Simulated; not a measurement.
# S4Nb2Na2, r2SCAN: a self-consistent calculation at fixed positions

Program: an electronic-structure code (development build), plane waves with its own PAW datasets. The cell is a known structure type with other elements put in, at an estimated volume. It was generated, and needn't be a real material.

## Input

Lengths are in Å, energies in eV and positions fractional. Keys for the starting density, mixing and convergence are left out.

```yaml
crystal:
  lattice:
    - [1.658395, 2.87242, 0.0]
    - [-1.658395, 2.87242, 0.0]
    - [0.0, 0.0, 14.662196]
  atoms:
    - { symbol: S, position: [0.3333, 0.3334, 0.141] }
    - { symbol: S, position: [0.6666, 0.6667, 0.641] }
    - { symbol: S, position: [0.3333, 0.3334, 0.359] }
    - { symbol: S, position: [0.6667, 0.6667, 0.859] }
    - { symbol: Nb, position: [0.0, 0.0, 0.25] }
    - { symbol: Nb, position: [0.0, 0.0, 0.75] }
    - { symbol: Na, position: [0.0, 0.0, 0.0] }
    - { symbol: Na, position: [0.0, 0.0, 0.5] }
kpoints:
  mp_grid: { grid: [6, 6, 2], shift: [0.0, 0.0, 0.0] }
magnetization:
  spin_polarized: false
scf:
  occupations: { method: gaussian, width: 0.1499 }
  lower_state_search: "off"
hamiltonian:
  pseudopotentials: { kind: paw }
  xc: r2scan
basis:
  ecutwfc: 500
```

## Result

- Free energy: -15739.0127 eV per cell, -1967.3766 eV per atom (its zero depends on the PAW datasets)
- Energy extrapolated to zero smearing: -15739.0127 eV per cell
- Valence electrons: 68
- k-points at the start of the run: 26
- Spin: not polarised

Electrons near each atom are the smooth valence density's integral over a sphere (radii in Å: S 1.32, Nb 1.40, Na 1.40). The spheres may overlap, only waves up to 11 Å⁻¹ are summed, and the values aren't ionic charges.

| Atom | Electrons |
|---|---|
| S 1 | 5.56 |
| S 2 | 5.56 |
| S 3 | 5.56 |
| S 4 | 5.56 |
| Nb 5 | 11.45 |
| Nb 6 | 11.45 |
| Na 7 | 8.35 |
| Na 8 | 8.35 |

Long-wave Fourier components of the smooth valence density, as its integral over the cell times exp(-iG·r), in electrons:

| h k l | d, Å | Re | Im |
|---|---|---|---|
| 0 0 2 | 7.331 | -10.5 | 0.00 |
| 0 0 4 | 3.666 | 17.6 | 0.00 |
| 0 1 0 | 2.872 | 21.0 | 0.00 |
| 1 0 0 | 2.872 | 21.0 | 0.00 |
| 1 1 0 | 2.872 | 21.0 | 0.00 |
| 0 1 1 | 2.819 | -6.30 | 0.00 |
| 0 1 -1 | 2.819 | 6.30 | 0.00 |
| 1 0 1 | 2.819 | -6.30 | 0.00 |
| 1 0 -1 | 2.819 | 6.30 | 0.00 |
| 1 1 1 | 2.819 | 6.30 | 0.00 |
| 1 1 -1 | 2.819 | -6.30 | 0.00 |
| 0 1 2 | 2.675 | 1.81 | 0.00 |
| 0 1 -2 | 2.675 | 1.81 | 0.00 |
| 1 0 2 | 2.675 | 1.80 | 0.00 |

This state isn't known to be the ground state.
